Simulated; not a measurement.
# Hg2Nd2, PBE +U: a self-consistent calculation at fixed positions

Program: an electronic-structure code (development build), plane waves with its own PAW datasets. The cell matches entry 1523853 of the Crystallography Open Database, at 0.989 times its volume per atom.

## Input

Lengths are in Å, energies in eV and positions fractional. Keys for the starting density, mixing and convergence are left out.

```yaml
crystal:
  lattice:
    - [3.76520113, 0.0, 0.0]
    - [0.0, 3.76520113, 0.0]
    - [0.0, 0.0, 7.53040226]
  atoms:
    - { symbol: Hg, position: [0.0, 0.0, 0.0] }
    - { symbol: Hg, position: [0.0, 0.0, 0.5] }
    - { symbol: Nd, position: [0.5, 0.5, 0.25], spin: 3.0 }
    - { symbol: Nd, position: [0.5, 0.5, 0.75], spin: 3.0 }
kpoints:
  mp_grid: { grid: [5, 5, 3], shift: [0.0, 0.0, 0.0] }
magnetization:
  spin_polarized: true
scf:
  occupations: { method: fermi_dirac }
hamiltonian:
  pseudopotentials: { kind: paw }
  xc: pbe
  hubbard:
    projectors: all-electron-ortho-atomic
    sites: [{ species: Nd, l: f, u_eff: 5.02 }]
basis:
  ecutwfc: 420
```

## Result

- Free energy: -42289.4256 eV per cell, -10572.3564 eV per atom (its zero depends on the PAW datasets)
- Energy extrapolated to zero smearing: -42289.3706 eV per cell
- Valence electrons: 68
- k-points at the start of the run: 38 (the crystal's symmetry wasn't imposed)
- Spin: collinear
- Total spin moment of the cell: about 7.3 μB

Electrons near each atom are the smooth valence density's integral over a sphere (radii in Å: Hg 1.40, Nd 1.40). The spheres may overlap, only waves up to 11 Å⁻¹ are summed, and the values aren't ionic charges. The spin moments are the program's own, from other spheres that don't overlap.

| Atom | Electrons | Spin moment, μB |
|---|---|---|
| Hg 1 | 18.69 | 0.04 |
| Hg 2 | 18.69 | 0.04 |
| Nd 3 | 11.47 | 3.30 |
| Nd 4 | 11.47 | 3.30 |

Long-wave Fourier components of the smooth valence density, as its integral over the cell times exp(-iG·r), in electrons:

| h k l | d, Å | Re | Im |
|---|---|---|---|
| 0 0 2 | 3.765 | 12.8 | 0.00 |
| 0 1 0 | 3.765 | 12.8 | 0.00 |
| 1 0 0 | 3.765 | 12.8 | 0.00 |
| 0 1 2 | 2.662 | 33.3 | 0.00 |
| 0 1 -2 | 2.662 | 33.3 | 0.00 |
| 1 0 2 | 2.662 | 33.2 | 0.00 |
| 1 0 -2 | 2.662 | 33.2 | 0.00 |
| 1 1 0 | 2.662 | 33.3 | 0.00 |
| 1 -1 0 | 2.662 | 33.3 | 0.00 |
| 1 1 2 | 2.174 | 9.67 | 0.00 |
| 1 1 -2 | 2.174 | 9.68 | 0.00 |
| 1 -1 2 | 2.174 | 9.67 | 0.00 |
| 1 -1 -2 | 2.174 | 9.68 | 0.00 |
| 0 0 4 | 1.883 | 19.3 | 0.00 |

This state isn't known to be the ground state. An open f shell has many self-consistent states, and a run often ends in a higher one.
